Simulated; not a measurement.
# Al2CNd2, PBE: a self-consistent calculation at fixed positions

Program: an electronic-structure code (development build), plane waves with its own PAW datasets. The cell is a known structure type with other elements put in, at an estimated volume. It was generated, and needn't be a real material.

## Input

Lengths are in Å, energies in eV and positions fractional. Keys for the starting density, mixing and convergence are left out.

```yaml
crystal:
  lattice:
    - [0.0, 4.833996, 0.0]
    - [4.833996, 0.0, 0.0]
    - [2.416998, 2.416998, -5.682272]
  atoms:
    - { symbol: Al, position: [0.1419, 0.1419, 0.7162] }
    - { symbol: Al, position: [0.8581, 0.8581, 0.2838] }
    - { symbol: C, position: [0.0, 0.0, 0.0] }
    - { symbol: Nd, position: [0.75, 0.25, 0.5], spin: 3, spin_axis: [1.0, 0.0, 0.0] }
    - { symbol: Nd, position: [0.25, 0.75, 0.5], spin: 3, spin_axis: [-0.5, 0.86602, 0.0] }
kpoints:
  mp_grid: { grid: [4, 4, 3], shift: [0.5, 0.5, 0.5] }
magnetization:
  noncollinear: true
  spin_orbit: false
scf:
  occupations: { method: gaussian, width: 0.0348 }
hamiltonian:
  pseudopotentials: { kind: paw }
  xc: pbe
basis:
  ecutwfc: 420
```

## Result

- Free energy: -15978.5696 eV per cell, -3195.7139 eV per atom (its zero depends on the PAW datasets)
- Energy extrapolated to zero smearing: -15978.5675 eV per cell
- Valence electrons: 38
- k-points at the start of the run: 16
- Spin: spinor wavefunctions
- Total spin moment of the cell: about (4.3, 7.4, 0.0) μB

Electrons near each atom are the smooth valence density's integral over a sphere (radii in Å: Al 1.40, C 1.06, Nd 1.40). The spheres may overlap, only waves up to 11 Å⁻¹ are summed, and the values aren't ionic charges. The spin moments are the program's own, under a smooth weight round each atom that overlaps its neighbours', so an atom can show some of a neighbour's spin and they needn't add up to the total.

| Atom | Electrons | Spin moment (x, y, z), μB |
|---|---|---|
| Al 1 | 3.31 | 0.07, 0.12, 0.00 |
| Al 2 | 3.31 | 0.07, 0.12, 0.00 |
| C 3 | 3.98 | -0.01, -0.03, 0.00 |
| Nd 4 | 11.88 | 1.66, 2.87, 0.00 |
| Nd 5 | 11.88 | 1.66, 2.87, 0.00 |

Long-wave Fourier components of the smooth valence density, as its integral over the cell times exp(-iG·r), in electrons:

| h k l | d, Å | Re | Im |
|---|---|---|---|
| 0 0 1 | 5.682 | -19.3 | 0.00 |
| 0 1 0 | 4.448 | 5.20 | 0.00 |
| 0 1 1 | 4.448 | 5.21 | 0.00 |
| 1 0 0 | 4.448 | 5.20 | 0.00 |
| 1 0 1 | 4.448 | 5.21 | 0.00 |
| 1 1 1 | 3.418 | -10.5 | 0.00 |
| 1 -1 0 | 3.418 | -10.5 | 0.00 |
| 0 1 2 | 2.982 | 1.42 | 0.00 |
| 0 1 -1 | 2.982 | 1.42 | 0.00 |
| 1 0 2 | 2.982 | 1.42 | 0.00 |
| 1 0 -1 | 2.982 | 1.42 | 0.00 |
| 1 1 0 | 2.929 | 14.9 | 0.00 |
| 1 1 2 | 2.929 | 14.9 | 0.00 |
| 1 -1 1 | 2.929 | 14.9 | 0.00 |

A later search on this cell and these settings reached a state 4.9 meV per atom lower, so the state above isn't the ground state. An open f shell has many self-consistent states, and a run often ends in a higher one.
